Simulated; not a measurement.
# ErSe, r2SCAN: a self-consistent calculation at fixed positions

Program: an electronic-structure code (development build), plane waves with its own PAW datasets. The cell is a known structure type with other elements put in, then strained and with its atoms displaced. It was generated, and needn't be a real material.

## Input

Lengths are in Å, energies in eV and positions fractional. Keys for the starting density, mixing and convergence are left out.

```yaml
crystal:
  lattice:
    - [-0.018027, 3.050652, 3.111094]
    - [3.097895, 0.083089, 3.009978]
    - [3.226241, 3.077882, -0.045257]
  atoms:
    - { symbol: Er, position: [0.957893, 0.994189, 0.997675] }
    - { symbol: Se, position: [0.541546, 0.543855, 0.506627] }
kpoints:
  mp_grid: { grid: [5, 5, 5], shift: [0.0, 0.5, 0.0] }
magnetization:
  spin_polarized: false
scf:
  occupations: { method: fermi_dirac }
  lower_state_search: standard
hamiltonian:
  pseudopotentials: { kind: paw }
  xc: r2scan
basis:
  ecutwfc: 500
```

## Result

- Free energy: -17578.7981 eV per cell, -8789.3990 eV per atom (its zero depends on the PAW datasets)
- Energy extrapolated to zero smearing: -17578.6088 eV per cell
- Valence electrons: 38
- k-points at the start of the run: 63
- Spin: not polarised

Electrons near each atom are the smooth valence density's integral over a sphere (radii in Å: Er 1.40, Se 1.40). The spheres may overlap, only waves up to 11 Å⁻¹ are summed, and the values aren't ionic charges.

| Atom | Electrons |
|---|---|
| Er 1 | 19.99 |
| Se 2 | 15.18 |

Long-wave Fourier components of the smooth valence density, as its integral over the cell times exp(-iG·r), in electrons:

| h k l | d, Å | Re | Im |
|---|---|---|---|
| 0 0 1 | 3.642 | 3.97 | 0.75 |
| 1 0 0 | 3.602 | 3.81 | 7.42 |
| 1 1 1 | 3.577 | 5.16 | 11.7 |
| 0 1 0 | 3.449 | 4.35 | 3.84 |
| 0 1 1 | 3.167 | 25.9 | -2.77 |
| 1 1 0 | 3.080 | 23.7 | -1.30 |
| 1 0 1 | 3.021 | 24.6 | 0.75 |
| 1 0 -1 | 2.262 | 19.9 | 1.01 |
| 1 1 2 | 2.227 | 18.0 | -1.23 |
| 2 1 1 | 2.178 | 15.1 | -0.02 |
| 1 2 1 | 2.158 | 16.1 | -2.40 |
| 1 -1 0 | 2.147 | 19.2 | 2.64 |
| 0 1 -1 | 2.136 | 19.1 | -1.66 |
| 0 1 2 | 1.938 | 3.02 | 3.27 |

This state isn't known to be the ground state.
